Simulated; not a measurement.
# S2NaCr, PBE: a self-consistent calculation at fixed positions

Program: an electronic-structure code (development build), plane waves with its own PAW datasets. The cell is a crystal's, with a point defect. It was generated, and needn't be a real material.

## Input

Lengths are in Å, energies in eV and positions fractional. Keys for the starting density, mixing and convergence are left out.

```yaml
crystal:
  lattice:
    - [-0.00518, -1.736155, 2.89366]
    - [0.866614, -3.286278, -0.02788]
    - [6.945144, 0.104176, 0.051215]
  atoms:
    - { symbol: S, position: [0.988254, 0.992527, 0.007402] }
    - { symbol: Na, position: [0.502542, 0.999561, 0.500319] }
    - { symbol: S, position: [0.259691, 0.455032, 0.798766] }
    - { symbol: Cr, position: [0.763605, 0.517227, 0.220164] }
kpoints:
  mp_grid: { grid: [6, 6, 3], shift: [0.0, 0.0, 0.0] }
magnetization:
  spin_polarized: false
scf:
  occupations: { method: fermi_dirac }
  lower_state_search: "off"
hamiltonian:
  pseudopotentials: { kind: paw }
  xc: pbe
basis:
  ecutwfc: 420
```

## Result

- Free energy: -6664.9314 eV per cell, -1666.2328 eV per atom (its zero depends on the PAW datasets)
- Energy extrapolated to zero smearing: -6664.8521 eV per cell
- Valence electrons: 35
- k-points at the start of the run: 56
- Spin: not polarised

Electrons near each atom are the smooth valence density's integral over a sphere (radii in Å: S 1.32, Na 1.40, Cr 1.40). The spheres may overlap, only waves up to 11 Å⁻¹ are summed, and the values aren't ionic charges.

| Atom | Electrons |
|---|---|
| S 1 | 5.46 |
| Na 2 | 8.54 |
| S 3 | 5.30 |
| Cr 4 | 13.23 |

Long-wave Fourier components of the smooth valence density, as the integral over the cell of the density times exp(-iG·r), in electrons:

| h k l | d, Å | Re | Im |
|---|---|---|---|
| 0 0 1 | 6.673 | 0.67 | -7.88 |
| 0 0 2 | 3.337 | -1.97 | -2.43 |
| 0 1 1 | 2.928 | -4.95 | 6.65 |
| 1 0 0 | 2.912 | -3.55 | 6.91 |
| 1 1 0 | 2.894 | -6.51 | -6.15 |
| 0 1 0 | 2.846 | -2.42 | 0.55 |
| 1 0 -1 | 2.820 | -2.14 | 2.16 |
| 1 1 1 | 2.803 | -2.50 | 0.22 |
| 0 1 2 | 2.541 | 17.6 | 1.56 |
| 1 0 1 | 2.539 | 17.9 | 0.20 |
| 1 1 -1 | 2.529 | 17.1 | -1.97 |
| 0 1 -1 | 2.390 | -7.65 | -6.06 |
| 1 0 -2 | 2.368 | -8.79 | -5.32 |
| 1 1 2 | 2.356 | -6.45 | 6.37 |

This state isn't known to be the ground state. Spin polarisation was switched off, and a magnetic state may lie much lower.
